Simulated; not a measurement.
# Al2C6H4, a composed functional: a self-consistent calculation at fixed positions

Program: an electronic-structure code (development build), plane waves with its own PAW datasets. The cell is a known structure type with other elements put in, then strained and with its atoms displaced. It was generated, and needn't be a real material.

## Input

Lengths are in Å, energies in eV and positions fractional. Keys for the starting density, mixing and convergence are left out.

```yaml
crystal:
  lattice:
    - [3.22653, 4.148255, -0.002269]
    - [3.239384, -4.15827, -0.005021]
    - [0.004286, -0.001261, -3.819278]
  atoms:
    - { symbol: Al, position: [0.656701, 0.315333, 0.794128] }
    - { symbol: Al, position: [0.311869, 0.6696, 0.20014] }
    - { symbol: C, position: [0.121542, 0.91713, 0.730127] }
    - { symbol: C, position: [0.903082, 0.090693, 0.176719] }
    - { symbol: C, position: [0.568472, 0.820282, 0.753764] }
    - { symbol: C, position: [0.406877, 0.200391, 0.237301] }
    - { symbol: C, position: [0.81563, 0.626876, 0.271613] }
    - { symbol: C, position: [0.201002, 0.46164, 0.769499] }
    - { symbol: H, position: [0.147569, 0.144281, 0.006117] }
    - { symbol: H, position: [0.853129, 0.855302, 0.478214] }
    - { symbol: H, position: [0.851854, 0.847456, 0.01663] }
    - { symbol: H, position: [0.118791, 0.158834, 0.523119] }
kpoints:
  mp_grid: { grid: [4, 4, 5], shift: [0.5, 0.0, 0.0] }
magnetization:
  spin_polarized: false
scf:
  occupations: { method: fermi_dirac }
  lower_state_search: "off"
hamiltonian:
  pseudopotentials: { kind: paw }
  xc: { exchange: r2scan, correlation: pbesol }
basis:
  ecutwfc: 500
```

## Result

- Free energy: -2636.3203 eV per cell, -219.6934 eV per atom (its zero depends on the PAW datasets)
- Energy extrapolated to zero smearing: -2636.2436 eV per cell
- Valence electrons: 34
- k-points at the start of the run: 40
- Spin: not polarised

Electrons near each atom are the smooth valence density's integral over a sphere (radii in Å: Al 1.40, C 1.06, H 0.66). The spheres may overlap, only waves up to 11 Å⁻¹ are summed, and the values aren't ionic charges.

| Atom | Electrons |
|---|---|
| Al 1 | 1.82 |
| Al 2 | 2.11 |
| C 3 | 3.34 |
| C 4 | 3.48 |
| C 5 | 3.31 |
| C 6 | 3.37 |
| C 7 | 3.42 |
| C 8 | 3.40 |
| H 9 | 0.68 |
| H 10 | 0.64 |
| H 11 | 0.69 |
| H 12 | 0.58 |

Long-wave Fourier components of the smooth valence density, as its integral over the cell times exp(-iG·r), in electrons:

| h k l | d, Å | Re | Im |
|---|---|---|---|
| 0 1 0 | 5.110 | 2.96 | 1.15 |
| 1 0 0 | 5.095 | 2.17 | -1.04 |
| 1 -1 0 | 4.153 | 5.15 | 0.37 |
| 0 0 1 | 3.819 | 1.78 | 0.14 |
| 1 1 0 | 3.233 | -2.18 | 0.97 |
| 0 1 1 | 3.062 | -3.01 | -1.13 |
| 1 0 1 | 3.058 | 4.47 | -0.53 |
| 0 1 -1 | 3.056 | 3.98 | -0.94 |
| 1 0 -1 | 3.054 | -4.21 | 0.57 |
| 1 -1 -1 | 2.812 | 4.08 | 3.07 |
| 1 -1 1 | 2.810 | -4.03 | -0.30 |
| 0 2 0 | 2.555 | -0.05 | -0.89 |
| 1 -2 0 | 2.548 | 2.03 | -0.32 |
| 2 0 0 | 2.547 | -0.48 | 0.44 |

This state isn't known to be the ground state.
